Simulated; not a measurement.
# Pt4HgLa2, r2SCAN with spin-orbit coupling: a self-consistent calculation at fixed positions

Program: an electronic-structure code (development build), plane waves with its own PAW datasets. The cell is a crystal's, with a point defect. It was generated, and needn't be a real material.

## Input

Lengths are in Å, energies in eV and positions fractional. Keys for the starting density, mixing and convergence are left out.

```yaml
crystal:
  lattice:
    - [-2.995266, 3.103393, 0.107935]
    - [2.898585, 0.16691, 7.618196]
    - [3.012217, 3.120206, 0.022262]
  atoms:
    - { symbol: Pt, position: [0.979734, 0.013569, 0.476101] }
    - { symbol: Pt, position: [0.489442, 0.972158, 0.035898] }
    - { symbol: Hg, position: [0.181676, 0.363139, 0.794511] }
    - { symbol: Pt, position: [0.79899, 0.651887, 0.130775] }
    - { symbol: Pt, position: [0.988594, 0.991854, 0.003917] }
    - { symbol: La, position: [0.326514, 0.729225, 0.621714] }
    - { symbol: La, position: [0.598603, 0.277352, 0.392383] }
kpoints:
  mp_grid: { grid: [4, 3, 4], shift: [0.0, 0.5, 0.0] }
magnetization:
  noncollinear: true
  spin_orbit: true
scf:
  occupations: { method: fermi_dirac, width: 0.0676 }
hamiltonian:
  pseudopotentials: { kind: paw_fr }
  xc: r2scan
basis:
  ecutwfc: 500
```

## Result

- Free energy: -76347.7134 eV per cell, -10906.8162 eV per atom (its zero depends on the PAW datasets)
- Energy extrapolated to zero smearing: -76347.6677 eV per cell
- Valence electrons: 114
- k-points at the start of the run: 26
- Spin: spinor wavefunctions, with every site's spin moment under 0.01 μB

Electrons near each atom are the smooth valence density's integral over a sphere (radii in Å: Pt 1.40, Hg 1.40, La 1.40). The spheres may overlap, only waves up to 11 Å⁻¹ are summed, and the values aren't ionic charges.

| Atom | Electrons |
|---|---|
| Pt 1 | 18.00 |
| Pt 2 | 18.02 |
| Hg 3 | 18.84 |
| Pt 4 | 17.07 |
| Pt 5 | 18.79 |
| La 6 | 8.37 |
| La 7 | 8.33 |

Long-wave Fourier components of the smooth valence density, as its integral over the cell times exp(-iG·r), in electrons:

| h k l | d, Å | Re | Im |
|---|---|---|---|
| 0 1 0 | 7.654 | 24.9 | 1.97 |
| 1 0 0 | 4.200 | 16.2 | -1.05 |
| 0 1 1 | 4.180 | 18.2 | -0.16 |
| 0 0 1 | 4.161 | 17.7 | -0.28 |
| 1 -1 0 | 4.093 | 20.3 | 5.59 |
| 0 2 0 | 3.827 | 21.0 | 6.18 |
| 1 1 0 | 3.374 | -4.51 | 0.86 |
| 0 2 1 | 3.318 | -4.11 | -1.16 |
| 0 1 -1 | 3.289 | -5.85 | 15.6 |
| 1 -2 0 | 3.214 | -5.58 | 4.47 |
| 1 0 1 | 3.110 | 20.4 | 7.58 |
| 1 -1 -1 | 3.003 | 19.9 | -2.21 |
| 1 1 1 | 2.924 | -28.5 | -6.64 |
| 1 -1 1 | 2.840 | -20.1 | -2.76 |

This state isn't known to be the ground state.
